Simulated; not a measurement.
# N3Ca3B, Hartree-Fock: a self-consistent calculation at fixed positions

Program: an electronic-structure code (development build), plane waves with its own PAW datasets. The cell matches entry 1511018 of the Crystallography Open Database, at 1.018 times its volume per atom.

## Input

Lengths are in Å, energies in eV and positions fractional. Keys for the starting density, mixing and convergence are left out.

```yaml
crystal:
  lattice:
    - [3.570148, 0.0, 0.0]
    - [0.0, 3.570148, 0.0]
    - [0.0, 0.0, 8.261613]
  atoms:
    - { symbol: "N", position: [0.0, 0.0, 0.3354] }
    - { symbol: "N", position: [0.0, 0.0, 0.6646] }
    - { symbol: Ca, position: [0.5, 0.5, 0.2778] }
    - { symbol: Ca, position: [0.5, 0.5, 0.7222] }
    - { symbol: "N", position: [0.5, 0.5, 0.0] }
    - { symbol: Ca, position: [0.0, 0.0, 0.0] }
    - { symbol: B, position: [0.0, 0.0, 0.5] }
kpoints:
  mp_grid: { grid: [3, 3, 1], shift: [0, 0, 0] }
magnetization:
  spin_polarized: false
scf:
  occupations: { method: methfessel_paxton, width: 0.0356 }
hamiltonian:
  pseudopotentials: { kind: paw }
  xc: hf
basis:
  ecutwfc: 420
```

## Result

The hybrid ran on the mesh above. Its free energy and density were then corrected to a 5×5×2 mesh, by adding the change that a PBE run showed between the two meshes.

- Free energy: -6688.8991 eV per cell, -955.5570 eV per atom (its zero depends on the PAW datasets)
- Valence electrons: 48
- k-points at the start of the run: 3
- Spin: not polarised

Electrons near each atom are the smooth valence density's integral over a sphere (radii in Å: N 1.02, Ca 1.40, B 1.15). The spheres may overlap, only waves up to 11 Å⁻¹ are summed, and the values aren't ionic charges.

| Atom | Electrons |
|---|---|
| N 1 | 5.18 |
| N 2 | 5.18 |
| Ca 3 | 8.50 |
| Ca 4 | 8.50 |
| N 5 | 4.90 |
| Ca 6 | 8.46 |
| B 7 | 4.28 |

Long-wave Fourier components of the smooth valence density, as its integral over the cell times exp(-iG·r), in electrons:

| h k l | d, Å | Re | Im |
|---|---|---|---|
| 0 0 1 | 8.262 | 3.42 | 0.00 |
| 0 0 2 | 4.131 | -3.93 | 0.00 |
| 0 1 0 | 3.570 | -0.89 | 0.00 |
| 1 0 0 | 3.570 | -0.89 | 0.00 |
| 0 1 1 | 3.277 | -1.29 | 0.00 |
| 0 1 -1 | 3.277 | -1.29 | 0.00 |
| 1 0 1 | 3.277 | -1.29 | 0.00 |
| 1 0 -1 | 3.277 | -1.29 | 0.00 |
| 0 0 3 | 2.754 | 19.9 | 0.00 |
| 0 1 2 | 2.701 | 9.42 | 0.00 |
| 0 1 -2 | 2.701 | 9.42 | 0.00 |
| 1 0 2 | 2.701 | 9.42 | 0.00 |
| 1 0 -2 | 2.701 | 9.42 | 0.00 |
| 1 1 0 | 2.525 | 24.3 | 0.00 |

This state isn't known to be the ground state.
